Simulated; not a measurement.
# Pt2F12Ni2, PBEsol: a self-consistent calculation at fixed positions

Program: an electronic-structure code (development build), plane waves with its own PAW datasets. The cell is a known structure type with other elements put in, at an estimated volume. It was generated, and needn't be a real material.

## Input

Lengths are in Å, energies in eV and positions fractional. Keys for the starting density, mixing and convergence are left out.

```yaml
crystal:
  lattice:
    - [0.0, 8.49034459, 0.0]
    - [4.90191023, 0.0, 0.0]
    - [0.0, -2.8301152, 4.53443401]
  atoms:
    - { symbol: Pt, position: [0.0, 0.0, 0.0] }
    - { symbol: Pt, position: [0.5, 0.5, 0.0] }
    - { symbol: F, position: [0.439, 0.795, 0.745] }
    - { symbol: F, position: [0.939, 0.295, 0.745] }
    - { symbol: F, position: [0.0505, 0.8165, 0.745] }
    - { symbol: F, position: [0.5505, 0.3165, 0.745] }
    - { symbol: F, position: [0.2555, 0.3885, 0.745] }
    - { symbol: F, position: [0.7555, 0.8885, 0.745] }
    - { symbol: F, position: [0.061, 0.705, 0.255] }
    - { symbol: F, position: [0.561, 0.205, 0.255] }
    - { symbol: F, position: [0.4495, 0.6835, 0.255] }
    - { symbol: F, position: [0.9495, 0.1835, 0.255] }
    - { symbol: F, position: [0.2445, 0.1115, 0.255] }
    - { symbol: F, position: [0.7445, 0.6115, 0.255] }
    - { symbol: Ni, position: [0.0, 0.5, 0.5] }
    - { symbol: Ni, position: [0.5, 0.0, 0.5] }
kpoints:
  mp_grid: { grid: [3, 4, 4], shift: [0.0, 0.5, 0.0] }
magnetization:
  spin_polarized: false
scf:
  occupations: { method: gaussian, width: 0.024 }
hamiltonian:
  pseudopotentials: { kind: paw }
  xc: pbesol
basis:
  ecutwfc: 420
```

## Result

- Free energy: -45969.4486 eV per cell, -2873.0905 eV per atom (its zero depends on the PAW datasets)
- Energy extrapolated to zero smearing: -45969.4425 eV per cell
- Valence electrons: 156
- k-points at the start of the run: 24
- Spin: not polarised

Electrons near each atom are the smooth valence density's integral over a sphere (radii in Å: Pt 1.40, F 0.96, Ni 1.38). The spheres may overlap, only waves up to 11 Å⁻¹ are summed, and the values aren't ionic charges.

| Atom | Electrons |
|---|---|
| Pt 1 | 18.41 |
| Pt 2 | 18.41 |
| F 3 | 6.78 |
| F 4 | 6.78 |
| F 5 | 6.78 |
| F 6 | 6.78 |
| F 7 | 6.78 |
| F 8 | 6.78 |
| F 9 | 6.78 |
| F 10 | 6.78 |
| F 11 | 6.78 |
| F 12 | 6.78 |
| F 13 | 6.78 |
| F 14 | 6.78 |
| Ni 15 | 18.20 |
| Ni 16 | 18.20 |

Long-wave Fourier components of the smooth valence density, as its integral over the cell times exp(-iG·r), in electrons:

| h k l | d, Å | Re | Im |
|---|---|---|---|
| 0 0 1 | 4.534 | -5.63 | 0.00 |
| 1 1 0 | 4.052 | -0.10 | 0.00 |
| 1 -1 0 | 4.052 | -0.10 | 0.00 |
| 2 0 -1 | 4.052 | -0.10 | 0.00 |
| 1 1 -1 | 3.601 | 65.5 | 0.00 |
| 1 -1 -1 | 3.601 | 65.5 | 0.00 |
| 2 0 0 | 3.601 | 65.5 | 0.00 |
| 1 1 1 | 2.654 | 33.2 | 0.00 |
| 1 -1 1 | 2.654 | 33.2 | 0.00 |
| 2 0 -2 | 2.654 | 33.2 | 0.00 |
| 0 2 0 | 2.451 | 15.7 | 0.00 |
| 3 1 -1 | 2.451 | 15.7 | 0.00 |
| 3 -1 -1 | 2.451 | 15.7 | 0.00 |
| 1 1 -2 | 2.291 | -10.6 | 0.00 |

This state isn't known to be the ground state.
